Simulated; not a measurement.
# O2CoH, r2SCANh: a self-consistent calculation at fixed positions

Program: an electronic-structure code (development build), plane waves with its own PAW datasets. The cell is a crystal's, with a point defect. It was generated, and needn't be a real material.

## Input

Lengths are in Å, energies in eV and positions fractional. Keys for the starting density, mixing and convergence are left out.

```yaml
crystal:
  lattice:
    - [2.855411, 0.069435, 0.003431]
    - [-1.367572, 2.374954, 0.033559]
    - [-1.402386, 0.831127, 4.408576]
  atoms:
    - { symbol: O, position: [0.00814, 0.00912, 0.012567] }
    - { symbol: O, position: [0.427312, 0.592205, 0.221032] }
    - { symbol: Co, position: [0.579631, 0.382317, 0.784061], spin: 3.0 }
    - { symbol: H, position: [0.466193, 0.516689, 0.479122] }
kpoints:
  mp_grid: { grid: [4, 5, 3], shift: [0, 0, 0] }
magnetization:
  spin_polarized: true
scf:
  occupations: { method: methfessel_paxton, width: 0.192 }
hamiltonian:
  pseudopotentials: { kind: paw }
  xc: r2scanh
basis:
  ecutwfc: 500
```

## Result

The hybrid ran on the mesh above. Its free energy and density were then corrected to a 7×8×4 mesh, by adding the change that an r2SCAN run showed between the two meshes.

- Free energy: -6273.4326 eV per cell, -1568.3581 eV per atom (its zero depends on the PAW datasets)
- Valence electrons: 30
- k-points at the start of the run: 31
- Spin: collinear
- Total spin moment of the cell: about 0.1 μB

Electrons near each atom are the smooth valence density's integral over a sphere (radii in Å: O 0.95, Co 1.39, H 0.66). The spheres may overlap, only waves up to 11 Å⁻¹ are summed, and the values aren't ionic charges. The spin moments are the program's own, from other spheres that don't overlap.

| Atom | Electrons | Spin moment, μB |
|---|---|---|
| O 1 | 5.67 | -0.61 |
| O 2 | 5.56 | -0.48 |
| Co 3 | 17.42 | 0.98 |
| H 4 | 0.99 | 0.01 |

Long-wave Fourier components of the smooth valence density, as the integral over the cell of the density times exp(-iG·r), in electrons:

| h k l | d, Å | Re | Im |
|---|---|---|---|
| 0 0 1 | 4.397 | 8.40 | 8.55 |
| 1 0 0 | 2.472 | -10.0 | 3.53 |
| 1 -1 -1 | 2.369 | -9.00 | -3.20 |
| 0 1 0 | 2.356 | -7.96 | -5.62 |
| 1 0 -1 | 2.333 | 8.14 | 7.16 |
| 0 1 1 | 2.282 | 10.7 | -6.49 |
| 1 -1 0 | 2.248 | 9.09 | -6.93 |
| 0 0 2 | 2.199 | -8.86 | 2.80 |
| 1 0 1 | 2.013 | -4.77 | -5.24 |
| 1 -1 -2 | 1.954 | -5.56 | 5.63 |
| 0 1 -1 | 1.918 | -6.37 | 3.37 |
| 0 1 2 | 1.804 | 13.0 | 1.60 |
| 1 0 -2 | 1.804 | 13.5 | -0.22 |
| 1 -1 1 | 1.765 | 12.9 | -0.07 |

This state isn't known to be the ground state. The atoms' spin moments are those before the correction to the finer mesh. A hybrid can settle in a wrong state on a partly filled d or f shell, so these values are doubtful.
